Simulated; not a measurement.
# Ba2CuBrO5SrCo, a composed functional +U: a self-consistent calculation at fixed positions

Program: an electronic-structure code (development build), plane waves with its own PAW datasets. The cell is a stack of two films. It was generated, and needn't be a real material.

## Input

Lengths are in Å, energies in eV and positions fractional. Keys for the starting density, mixing and convergence are left out.

```yaml
crystal:
  lattice:
    - [4.097425, 0.005471, 0.056042]
    - [-1.076377, 3.736626, 0.008527]
    - [0.197539, 0.088448, 14.432712]
  atoms:
    - { symbol: Ba, position: [0.322422, 0.872213, 0.464026] }
    - { symbol: Ba, position: [0.988214, 0.205486, 0.115475] }
    - { symbol: Cu, position: [0.973717, 0.200666, 0.647797], spin: -1.0 }
    - { symbol: Br, position: [0.65904, 0.528491, 0.291922] }
    - { symbol: O, position: [0.978294, 0.195999, 0.51684] }
    - { symbol: O, position: [0.312597, 0.859567, 0.063166] }
    - { symbol: Sr, position: [0.551815, 0.20271, 0.784098] }
    - { symbol: Co, position: [0.039246, 0.685802, 0.912937], spin: 3.0 }
    - { symbol: O, position: [0.043575, 0.699703, 0.785994] }
    - { symbol: O, position: [0.54536, 0.682882, 0.914448] }
    - { symbol: O, position: [0.054356, 0.199475, 0.913839] }
kpoints:
  mp_grid: { grid: [5, 5, 2], shift: [0.0, 0.0, 0.5] }
magnetization:
  spin_polarized: true
scf:
  occupations: { method: gaussian, width: 0.0846 }
hamiltonian:
  pseudopotentials: { kind: paw }
  xc: { exchange: r2scan, correlation: pbe }
  hubbard:
    projectors: all-electron-ortho-atomic
    sites:
      - { species: Co, l: d, u_eff: 5.28 }
      - { species: Cu, l: d, u_eff: 2.61 }
basis:
  ecutwfc: 500
```

## Result

- Free energy: -32880.7857 eV per cell, -2989.1623 eV per atom (its zero depends on the PAW datasets)
- Energy extrapolated to zero smearing: -32880.7826 eV per cell
- Valence electrons: 103
- k-points at the start of the run: 25
- Spin: collinear
- Total spin moment of the cell: about 1.0 μB

Electrons near each atom are the smooth valence density's integral over a sphere (radii in Å: Ba 1.40, Cu 1.40, Br 1.40, O 0.95, Sr 1.40, Co 1.39). The spheres may overlap, only waves up to 11 Å⁻¹ are summed, and the values aren't ionic charges. The spin moments are the program's own, from other spheres that don't overlap.

| Atom | Electrons | Spin moment, μB |
|---|---|---|
| Ba 1 | 7.47 | 0.00 |
| Ba 2 | 7.46 | -0.01 |
| Cu 3 | 18.45 | 0.02 |
| Br 4 | 6.16 | 0.00 |
| O 5 | 5.70 | 0.03 |
| O 6 | 5.57 | -0.45 |
| Sr 7 | 8.17 | 0.01 |
| Co 8 | 17.04 | 2.31 |
| O 9 | 5.67 | -0.07 |
| O 10 | 5.51 | -0.74 |
| O 11 | 5.62 | -0.47 |

Long-wave Fourier components of the smooth valence density, as its integral over the cell times exp(-iG·r), in electrons:

| h k l | d, Å | Re | Im |
|---|---|---|---|
| 0 0 1 | 14.428 | 12.4 | 28.4 |
| 0 0 2 | 7.214 | 7.46 | 6.41 |
| 0 0 3 | 4.809 | -1.42 | 12.6 |
| 1 0 0 | 3.938 | 32.3 | -5.18 |
| 1 0 1 | 3.828 | 1.18 | 13.6 |
| 1 0 -1 | 3.770 | 1.07 | -25.6 |
| 0 1 0 | 3.738 | 4.82 | -4.89 |
| 0 1 1 | 3.629 | -0.88 | 22.8 |
| 0 1 -1 | 3.608 | -14.3 | 18.7 |
| 0 0 4 | 3.607 | -14.7 | 11.4 |
| 1 0 2 | 3.500 | 8.63 | -20.9 |
| 1 0 -2 | 3.414 | 3.05 | -2.11 |
| 0 1 2 | 3.336 | -22.5 | -3.98 |
| 0 1 -2 | 3.302 | 33.3 | 23.0 |

This state isn't known to be the ground state.
